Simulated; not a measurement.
# Ag8Sr8, r2SCAN: a self-consistent calculation at fixed positions

Program: an electronic-structure code (development build), plane waves with its own PAW datasets. The cell is a slab in vacuum. It was generated, and needn't be a real material.

## Input

Lengths are in Å, energies in eV and positions fractional. Keys for the starting density, mixing and convergence are left out.

```yaml
crystal:
  lattice:
    - [4.925647, 0.0, 0.0]
    - [0.021677, -17.040438, 0.0]
    - [0.0, 0.0, 22.36987987]
  atoms:
    - { symbol: Ag, position: [0.249151, 0.12237, 0.45361046] }
    - { symbol: Ag, position: [0.751695, 0.401392, 0.61578894] }
    - { symbol: Ag, position: [0.247581, 0.591817, 0.45246978] }
    - { symbol: Ag, position: [0.677683, 0.89101, 0.6028986] }
    - { symbol: Sr, position: [0.23415, 0.272556, 0.54035423] }
    - { symbol: Sr, position: [0.730842, 0.234403, 0.38930368] }
    - { symbol: Sr, position: [0.239381, 0.793729, 0.38201816] }
    - { symbol: Sr, position: [0.7369, 0.71491, 0.52654815] }
    - { symbol: Sr, position: [0.208351, 0.037458, 0.60786064] }
    - { symbol: Sr, position: [0.796771, 0.473337, 0.45398114] }
    - { symbol: Sr, position: [0.249369, 0.533114, 0.62002478] }
    - { symbol: Sr, position: [0.753099, 0.966596, 0.45503925] }
    - { symbol: Ag, position: [0.210025, 0.35303, 0.37997522] }
    - { symbol: Ag, position: [0.805859, 0.132213, 0.52743356] }
    - { symbol: Ag, position: [0.229013, 0.842017, 0.52828275] }
    - { symbol: Ag, position: [0.731962, 0.643437, 0.38793217] }
kpoints:
  mp_grid: { grid: [4, 1, 1], shift: [0.0, 0.5, 0.0] }
magnetization:
  spin_polarized: false
scf:
  occupations: { method: fermi_dirac, width: 0.0182 }
  lower_state_search: "off"
hamiltonian:
  pseudopotentials: { kind: paw }
  xc: r2scan
efield:
  axis: 3
  dipole_correction: true
  amplitude: -0.075
basis:
  ecutwfc: 500
```

## Result

- Free energy: -89269.1858 eV per cell, -5579.3241 eV per atom (its zero depends on the PAW datasets)
- Energy extrapolated to zero smearing: -89269.1780 eV per cell
- Valence electrons: 232
- k-points at the start of the run: 3
- Spin: not polarised

Electrons near each atom are the smooth valence density's integral over a sphere (radii in Å: Ag 1.40, Sr 1.40). The spheres may overlap, only waves up to 11 Å⁻¹ are summed, and the values aren't ionic charges.

| Atom | Electrons |
|---|---|
| Ag 1 | 18.02 |
| Ag 2 | 17.96 |
| Ag 3 | 18.01 |
| Ag 4 | 17.96 |
| Sr 5 | 7.93 |
| Sr 6 | 7.95 |
| Sr 7 | 7.92 |
| Sr 8 | 7.95 |
| Sr 9 | 7.92 |
| Sr 10 | 7.96 |
| Sr 11 | 7.90 |
| Sr 12 | 7.93 |
| Ag 13 | 18.00 |
| Ag 14 | 18.05 |
| Ag 15 | 18.01 |
| Ag 16 | 17.99 |

Long-wave Fourier components of the smooth valence density, as its integral over the cell times exp(-iG·r), in electrons:

| h k l | d, Å | Re | Im |
|---|---|---|---|
| 0 0 1 | 22.370 | -198 | -7.05 |
| 0 1 0 | 17.040 | -3.15 | -0.53 |
| 0 1 1 | 13.556 | -3.83 | 14.7 |
| 0 1 -1 | 13.556 | -2.45 | -15.4 |
| 0 0 2 | 11.185 | 114 | 10.9 |
| 0 1 2 | 9.351 | 19.2 | -23.0 |
| 0 1 -2 | 9.351 | 16.2 | 27.6 |
| 0 2 0 | 8.520 | -0.85 | -0.71 |
| 0 2 1 | 7.962 | -21.6 | 27.5 |
| 0 2 -1 | 7.962 | 24.0 | -13.5 |
| 0 0 3 | 7.457 | -22.7 | -10.4 |
| 0 1 3 | 6.831 | -32.9 | 24.3 |
| 0 1 -3 | 6.831 | -28.2 | -31.4 |
| 0 2 2 | 6.778 | 36.2 | -46.9 |

This state isn't known to be the ground state.
